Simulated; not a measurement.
# BaTiF3, a composed functional: a self-consistent calculation at fixed positions

Program: an electronic-structure code (development build), plane waves with its own PAW datasets. The cell is a known structure type with other elements put in, at an estimated volume. It was generated, and needn't be a real material.

## Input

Lengths are in Å, energies in eV and positions fractional. Keys for the starting density, mixing and convergence are left out.

```yaml
crystal:
  lattice:
    - [4.19652758, 0.0, 0.0]
    - [0.0, 4.19652758, 0.0]
    - [0.0, 0.0, 4.19652758]
  atoms:
    - { symbol: Ba, position: [0.5, 0.5, 0.5] }
    - { symbol: Ti, position: [0.0, 0.0, 0.0], spin: 1.0 }
    - { symbol: F, position: [0.5, 0.0, 0.0] }
    - { symbol: F, position: [0.0, 0.5, 0.0] }
    - { symbol: F, position: [0.0, 0.0, 0.5] }
kpoints:
  mp_grid: { grid: [4, 4, 4], shift: [0, 0, 0] }
magnetization:
  spin_polarized: true
scf:
  occupations: { method: gaussian, width: 0.0298 }
hamiltonian:
  pseudopotentials: { kind: paw }
  xc:
    exchange: pbe
    correlation: pbe
    exx: [{ coeff: 0.308, omega: 0.722 }, { coeff: 0.083 }]
basis:
  ecutwfc: 420
```

## Result

- Free energy: -10883.2463 eV per cell, -2176.6493 eV per atom (its zero depends on the PAW datasets)
- Energy extrapolated to zero smearing: -10883.2463 eV per cell
- Valence electrons: 43
- k-points at the start of the run: 10
- Spin: collinear
- Total spin moment of the cell: about 2.8 μB

Electrons near each atom are the smooth valence density's integral over a sphere (radii in Å: Ba 1.40, Ti 1.40, F 0.96). The spheres may overlap, only waves up to 11 Å⁻¹ are summed, and the values aren't ionic charges. The spin moments are the program's own, from other spheres that don't overlap.

| Atom | Electrons | Spin moment, μB |
|---|---|---|
| Ba 1 | 7.38 | 0.10 |
| Ti 2 | 11.37 | 1.56 |
| F 3 | 6.78 | 0.04 |
| F 4 | 6.78 | 0.05 |
| F 5 | 6.78 | 0.04 |

Long-wave Fourier components of the smooth valence density, as its integral over the cell times exp(-iG·r), in electrons:

| h k l | d, Å | Re | Im |
|---|---|---|---|
| 0 0 1 | 4.197 | 9.93 | 0.00 |
| 0 1 0 | 4.197 | 9.90 | 0.00 |
| 1 0 0 | 4.197 | 9.93 | 0.00 |
| 0 1 1 | 2.967 | 5.27 | 0.00 |
| 0 1 -1 | 2.967 | 5.27 | 0.00 |
| 1 0 1 | 2.967 | 5.33 | 0.00 |
| 1 0 -1 | 2.967 | 5.33 | 0.00 |
| 1 1 0 | 2.967 | 5.27 | 0.00 |
| 1 -1 0 | 2.967 | 5.27 | 0.00 |
| 1 1 1 | 2.423 | -10.3 | 0.00 |
| 1 1 -1 | 2.423 | -10.3 | 0.00 |
| 1 -1 1 | 2.423 | -10.3 | 0.00 |
| 1 -1 -1 | 2.423 | -10.3 | 0.00 |
| 0 0 2 | 2.098 | 19.2 | 0.00 |

This state isn't known to be the ground state.
